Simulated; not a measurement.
# Tl2In2Re4, PBE: a self-consistent calculation at fixed positions

Program: an electronic-structure code (development build), plane waves with its own PAW datasets. The cell is a known structure type with other elements put in, then strained and with its atoms displaced. It was generated, and needn't be a real material.

## Input

Lengths are in Å, energies in eV and positions fractional. Keys for the starting density, mixing and convergence are left out.

```yaml
crystal:
  lattice:
    - [-3.617511, 3.575413, 3.00931]
    - [3.704369, -3.718276, 3.281035]
    - [3.933021, 4.033786, -3.178295]
  atoms:
    - { symbol: Tl, position: [0.262998, 0.254566, 4.0e-06] }
    - { symbol: Tl, position: [0.753321, 0.733289, 0.997525] }
    - { symbol: In, position: [0.742857, 0.251283, 0.505181] }
    - { symbol: In, position: [0.248849, 0.752696, 0.467654] }
    - { symbol: Re, position: [0.703234, 0.20341, 0.869007] }
    - { symbol: Re, position: [0.209498, 0.330845, 0.507178] }
    - { symbol: Re, position: [0.307831, 0.822401, 0.135497] }
    - { symbol: Re, position: [0.823564, 0.683231, 0.506439] }
kpoints:
  mp_grid: { grid: [4, 4, 3], shift: [0.0, 0.0, 0.5] }
magnetization:
  spin_polarized: false
scf:
  occupations: { method: fermi_dirac }
  lower_state_search: "off"
hamiltonian:
  pseudopotentials: { kind: paw }
  xc: pbe
basis:
  ecutwfc: 420
```

## Result

- Free energy: -77537.8119 eV per cell, -9692.2265 eV per atom (its zero depends on the PAW datasets)
- Energy extrapolated to zero smearing: -77537.5426 eV per cell
- Valence electrons: 112
- k-points at the start of the run: 26
- Spin: not polarised

Electrons near each atom are the smooth valence density's integral over a sphere (radii in Å: Tl 1.40, In 1.40, Re 1.40). The spheres may overlap, only waves up to 11 Å⁻¹ are summed, and the values aren't ionic charges.

| Atom | Electrons |
|---|---|
| Tl 1 | 11.26 |
| Tl 2 | 11.28 |
| In 3 | 12.03 |
| In 4 | 12.08 |
| Re 5 | 13.32 |
| Re 6 | 13.27 |
| Re 7 | 13.46 |
| Re 8 | 13.39 |

Long-wave Fourier components of the smooth valence density, as its integral over the cell times exp(-iG·r), in electrons:

| h k l | d, Å | Re | Im |
|---|---|---|---|
| 0 0 1 | 5.613 | -8.55 | -0.85 |
| 1 -1 0 | 5.162 | -8.46 | -4.75 |
| 0 1 -1 | 4.953 | -3.73 | 0.91 |
| 0 1 0 | 4.920 | -3.21 | -0.27 |
| 1 0 -1 | 4.777 | 5.51 | 0.11 |
| 1 0 0 | 4.731 | -0.36 | -0.57 |
| 1 -1 -1 | 3.808 | 8.39 | -3.06 |
| 1 -1 1 | 3.792 | 6.97 | 1.81 |
| 1 1 -1 | 3.142 | 3.85 | -2.10 |
| 0 1 -2 | 3.106 | -21.0 | -0.14 |
| 0 1 1 | 3.081 | 24.0 | -2.13 |
| 1 0 -2 | 3.065 | 18.2 | 0.41 |
| 1 0 1 | 3.029 | -22.9 | 1.43 |
| 1 -2 1 | 2.978 | 22.5 | 0.24 |

This state isn't known to be the ground state.
